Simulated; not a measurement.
# Te2Cu3O6Br2Al, PBE: a self-consistent calculation at fixed positions

Program: an electronic-structure code (development build), plane waves with its own PAW datasets. The cell is a crystal's, with a point defect. It was generated, and needn't be a real material.

## Input

Lengths are in Å, energies in eV and positions fractional. Keys for the starting density, mixing and convergence are left out.

```yaml
crystal:
  lattice:
    - [-8.326572, -0.042876, -0.036683]
    - [-1.410575, -3.145816, 4.408604]
    - [-1.377747, 3.186895, 4.447887]
  atoms:
    - { symbol: Te, position: [0.756225, 0.673613, 0.674966] }
    - { symbol: Te, position: [0.245941, 0.316223, 0.36428] }
    - { symbol: Cu, position: [0.641973, 0.083322, 0.083243] }
    - { symbol: Cu, position: [0.360302, 0.910424, 0.92363] }
    - { symbol: O, position: [0.625567, 0.374329, 0.772328] }
    - { symbol: O, position: [0.356146, 0.217012, 0.618971] }
    - { symbol: O, position: [0.344119, 0.611715, 0.216859] }
    - { symbol: O, position: [0.619606, 0.784572, 0.384194] }
    - { symbol: Cu, position: [0.52802, 0.494867, 0.488221] }
    - { symbol: O, position: [0.357761, 0.142597, 0.127085] }
    - { symbol: O, position: [0.599845, 0.872505, 0.867395] }
    - { symbol: Br, position: [0.860603, 0.223691, 0.210043] }
    - { symbol: Br, position: [0.136276, 0.816599, 0.7846] }
    - { symbol: Al, position: [0.030278, 0.42588, 0.844895] }
kpoints:
  mp_grid: { grid: [3, 4, 4], shift: [0.0, 0.0, 0.0] }
magnetization:
  spin_polarized: false
scf:
  occupations: { method: fermi_dirac }
  lower_state_search: "off"
hamiltonian:
  pseudopotentials: { kind: paw }
  xc: pbe
basis:
  ecutwfc: 420
```

## Result

- Free energy: -43334.3309 eV per cell, -3095.3093 eV per atom (its zero depends on the PAW datasets)
- Energy extrapolated to zero smearing: -43334.2476 eV per cell
- Valence electrons: 142
- k-points at the start of the run: 26
- Spin: not polarised

Electrons near each atom are the smooth valence density's integral over a sphere (radii in Å: Te 1.40, Cu 1.40, O 0.95, Br 1.40, Al 1.40). The spheres may overlap, only waves up to 11 Å⁻¹ are summed, and the values aren't ionic charges.

| Atom | Electrons |
|---|---|
| Te 1 | 14.44 |
| Te 2 | 15.25 |
| Cu 3 | 18.83 |
| Cu 4 | 19.24 |
| O 5 | 5.69 |
| O 6 | 5.87 |
| O 7 | 5.76 |
| O 8 | 5.70 |
| Cu 9 | 19.15 |
| O 10 | 5.70 |
| O 11 | 5.71 |
| Br 12 | 6.18 |
| Br 13 | 6.16 |
| Al 14 | 2.18 |

Long-wave Fourier components of the smooth valence density, as its integral over the cell times exp(-iG·r), in electrons:

| h k l | d, Å | Re | Im |
|---|---|---|---|
| 1 0 0 | 7.953 | -53.1 | 0.53 |
| 0 0 1 | 5.184 | 3.33 | 1.52 |
| 0 1 0 | 5.123 | 4.13 | -2.08 |
| 1 1 0 | 4.716 | -12.5 | -4.56 |
| 1 0 1 | 4.705 | -9.77 | 0.37 |
| 1 1 1 | 4.478 | 13.1 | -1.91 |
| 0 1 1 | 4.434 | 23.0 | 2.74 |
| 1 0 -1 | 4.053 | 6.15 | -2.89 |
| 1 -1 0 | 3.989 | 5.66 | -2.68 |
| 2 0 0 | 3.976 | -16.4 | -5.87 |
| 2 1 1 | 3.524 | -6.42 | -7.01 |
| 2 1 0 | 3.461 | -10.5 | 5.82 |
| 1 -1 -1 | 3.461 | -81.3 | 2.99 |
| 2 0 1 | 3.435 | -7.29 | 7.59 |

This state isn't known to be the ground state.
